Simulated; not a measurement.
# Si2Ru3Er, r2SCAN: a self-consistent calculation at fixed positions

Program: an electronic-structure code (development build), plane waves with its own PAW datasets. The cell is a known structure type with other elements put in, at an estimated volume. It was generated, and needn't be a real material.

## Input

Lengths are in Å, energies in eV and positions fractional. Keys for the starting density, mixing and convergence are left out.

```yaml
crystal:
  lattice:
    - [2.950193, 5.109883, 0.0]
    - [-2.950193, 5.109883, 0.0]
    - [0.0, 0.0, 3.256167]
  atoms:
    - { symbol: Si, position: [0.3333, 0.3334, 0.0] }
    - { symbol: Si, position: [0.6666, 0.6667, 0.0] }
    - { symbol: Ru, position: [0.5, 0.5, 0.5] }
    - { symbol: Ru, position: [0.5, 0.0, 0.5] }
    - { symbol: Ru, position: [0.0, 0.5, 0.5] }
    - { symbol: Er, position: [0.0, 0.0, 0.0] }
kpoints:
  mp_grid: { grid: [4, 4, 6], shift: [0.0, 0.0, 0.0] }
magnetization:
  spin_polarized: false
scf:
  occupations: { method: fermi_dirac, width: 0.0725 }
  lower_state_search: standard
hamiltonian:
  pseudopotentials: { kind: paw }
  xc: r2scan
basis:
  ecutwfc: 500
```

## Result

- Free energy: -31050.3525 eV per cell, -5175.0588 eV per atom (its zero depends on the PAW datasets)
- Energy extrapolated to zero smearing: -31050.2055 eV per cell
- Valence electrons: 78
- k-points at the start of the run: 28
- Spin: not polarised

Electrons near each atom are the smooth valence density's integral over a sphere (radii in Å: Si 1.40, Ru 1.40, Er 1.40). The spheres may overlap, only waves up to 11 Å⁻¹ are summed, and the values aren't ionic charges.

| Atom | Electrons |
|---|---|
| Si 1 | 4.27 |
| Si 2 | 4.27 |
| Ru 3 | 15.46 |
| Ru 4 | 15.46 |
| Ru 5 | 15.46 |
| Er 6 | 19.86 |

Long-wave Fourier components of the smooth valence density, as the integral over the cell of the density times exp(-iG·r), in electrons:

| h k l | d, Å | Re | Im |
|---|---|---|---|
| 0 1 0 | 5.110 | 2.63 | 0.00 |
| 1 0 0 | 5.110 | 2.63 | 0.00 |
| 1 1 0 | 5.110 | 2.63 | 0.00 |
| 0 0 1 | 3.256 | -13.3 | 0.00 |
| 1 -1 0 | 2.950 | 6.66 | 0.00 |
| 1 2 0 | 2.950 | 6.66 | 0.00 |
| 2 1 0 | 2.950 | 6.66 | 0.00 |
| 0 1 1 | 2.746 | 21.7 | 0.00 |
| 0 1 -1 | 2.746 | 21.7 | 0.00 |
| 1 0 1 | 2.746 | 21.7 | 0.00 |
| 1 0 -1 | 2.746 | 21.7 | 0.00 |
| 1 1 1 | 2.746 | 21.7 | 0.00 |
| 1 1 -1 | 2.746 | 21.7 | 0.00 |
| 0 2 0 | 2.555 | 36.7 | 0.00 |

This state isn't known to be the ground state. Spin polarisation was switched off, and a magnetic state may lie much lower.
